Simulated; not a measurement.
# Pd2SiGaLu, a composed functional: a self-consistent calculation at fixed positions

Program: an electronic-structure code (development build), plane waves with its own PAW datasets. The cell is a crystal's, with a point defect. It was generated, and needn't be a real material.

## Input

Lengths are in Å, energies in eV and positions fractional. Keys for the starting density, mixing and convergence are left out.

```yaml
crystal:
  lattice:
    - [0.031856, 4.071609, 0.032689]
    - [4.072677, 0.031856, 0.024113]
    - [2.023223, 2.012361, -4.901553]
  atoms:
    - { symbol: Pd, position: [0.742274, 0.25505, 0.511164] }
    - { symbol: Pd, position: [0.213063, 0.733825, 0.533005] }
    - { symbol: Si, position: [0.373836, 0.403482, 0.222447] }
    - { symbol: Ga, position: [0.636359, 0.626569, 0.755584] }
    - { symbol: Lu, position: [0.025924, 0.02338, 0.9945] }
kpoints:
  mp_grid: { grid: [3, 3, 3], shift: [0, 0, 0] }
magnetization:
  spin_polarized: false
scf:
  occupations: { method: fermi_dirac }
hamiltonian:
  pseudopotentials: { kind: paw }
  xc:
    exchange: pbe
    correlation: pbe
    exx: { coeff: 0.126, omega: 0.18 }
basis:
  ecutwfc: 420
```

## Result

The hybrid ran on the mesh above. Its free energy and density were then corrected to a 5×5×4 mesh, by adding the change that a PBE run showed between the two meshes.

- Free energy: -33103.0389 eV per cell, -6620.6078 eV per atom (its zero depends on the PAW datasets)
- Valence electrons: 78
- k-points at the start of the run: 14
- Spin: not polarised

Electrons near each atom are the smooth valence density's integral over a sphere (radii in Å: Pd 1.40, Si 1.40, Ga 1.40, Lu 1.40). The spheres may overlap, only waves up to 11 Å⁻¹ are summed, and the values aren't ionic charges.

| Atom | Electrons |
|---|---|
| Pd 1 | 17.65 |
| Pd 2 | 17.69 |
| Si 3 | 3.63 |
| Ga 4 | 12.96 |
| Lu 5 | 22.82 |

Long-wave Fourier components of the smooth valence density, as its integral over the cell times exp(-iG·r), in electrons:

| h k l | d, Å | Re | Im |
|---|---|---|---|
| 0 0 1 | 4.929 | -7.95 | 13.6 |
| 1 0 0 | 3.784 | 13.6 | 3.60 |
| 0 1 0 | 3.779 | 8.60 | 3.35 |
| 0 1 1 | 3.748 | 10.3 | -7.73 |
| 1 0 1 | 3.742 | 9.02 | -7.83 |
| 1 1 1 | 2.901 | 3.38 | -6.44 |
| 1 -1 0 | 2.857 | 4.06 | -3.01 |
| 1 0 -1 | 2.577 | 18.5 | 1.16 |
| 0 1 -1 | 2.572 | 23.9 | 3.12 |
| 0 1 2 | 2.543 | 22.4 | -7.33 |
| 1 0 2 | 2.537 | 19.5 | -7.37 |
| 1 1 0 | 2.522 | 33.3 | -8.86 |
| 1 1 2 | 2.479 | 35.4 | 1.95 |
| 1 -1 -1 | 2.475 | 33.7 | -3.67 |

This state isn't known to be the ground state.
